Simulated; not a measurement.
# Ba2Ti2O6, r2SCAN: a self-consistent calculation at fixed positions

Program: an electronic-structure code (development build), plane waves with its own PAW datasets. The cell matches entry 9014743 of the Crystallography Open Database, at 1.007 times its volume per atom.

## Input

Lengths are in Å, energies in eV and positions fractional. Keys for the starting density, mixing and convergence are left out.

```yaml
crystal:
  lattice:
    - [4.02379921, 4.01250409, 0.0]
    - [4.00124906, -4.01250409, 0.0]
    - [0.01127508, 0.01124501, 4.01249407]
  atoms:
    - { symbol: Ba, position: [0.0, 0.0, 0.0] }
    - { symbol: Ba, position: [0.5, 0.5, 0.0] }
    - { symbol: Ti, position: [0.4872, 0.0, 0.4872] }
    - { symbol: Ti, position: [0.9872, 0.5, 0.4872] }
    - { symbol: O, position: [0.0109, 0.5, 0.0193] }
    - { symbol: O, position: [0.5109, 0.0, 0.0193] }
    - { symbol: O, position: [0.2651, 0.7542, 0.5109] }
    - { symbol: O, position: [0.7651, 0.2542, 0.5109] }
    - { symbol: O, position: [0.2651, 0.2458, 0.5109] }
    - { symbol: O, position: [0.7651, 0.7458, 0.5109] }
kpoints:
  mp_grid: { grid: [3, 3, 5], shift: [0.5, 0.0, 0.5] }
magnetization:
  spin_polarized: true
scf:
  occupations: { method: fermi_dirac }
hamiltonian:
  pseudopotentials: { kind: paw }
  xc: r2scan
basis:
  ecutwfc: 500
```

## Result

- Free energy: -20367.6715 eV per cell, -2036.7672 eV per atom (its zero depends on the PAW datasets)
- Energy extrapolated to zero smearing: -20367.6715 eV per cell
- Valence electrons: 80
- k-points at the start of the run: 16
- Spin: collinear, with every site's spin moment under 0.01 μB

Electrons near each atom are the smooth valence density's integral over a sphere (radii in Å: Ba 1.40, Ti 1.40, O 0.95). The spheres may overlap, only waves up to 11 Å⁻¹ are summed, and the values aren't ionic charges.

| Atom | Electrons |
|---|---|
| Ba 1 | 7.43 |
| Ba 2 | 7.43 |
| Ti 3 | 11.83 |
| Ti 4 | 11.83 |
| O 5 | 5.75 |
| O 6 | 5.75 |
| O 7 | 5.75 |
| O 8 | 5.75 |
| O 9 | 5.75 |
| O 10 | 5.75 |

Long-wave Fourier components of the smooth valence density, as its integral over the cell times exp(-iG·r), in electrons:

| h k l | d, Å | Re | Im |
|---|---|---|---|
| 0 0 1 | 4.013 | -17.0 | -1.26 |
| 1 1 0 | 4.013 | -17.0 | -1.26 |
| 1 -1 0 | 4.013 | -17.0 | -1.26 |
| 1 1 1 | 2.841 | 11.1 | 4.40 |
| 1 -1 1 | 2.841 | 11.1 | 4.40 |
| 2 0 0 | 2.841 | 11.1 | 4.40 |
| 1 1 -1 | 2.833 | 11.0 | 0.00 |
| 1 -1 -1 | 2.833 | 11.0 | 0.00 |
| 0 2 0 | 2.833 | 11.0 | 0.00 |
| 2 0 1 | 2.323 | 13.9 | -8.48 |
| 0 2 1 | 2.314 | 14.2 | -2.84 |
| 0 2 -1 | 2.314 | 14.2 | 2.84 |
| 2 0 -1 | 2.314 | 14.2 | -2.84 |
| 0 0 2 | 2.006 | 29.4 | -1.68 |

This state isn't known to be the ground state.
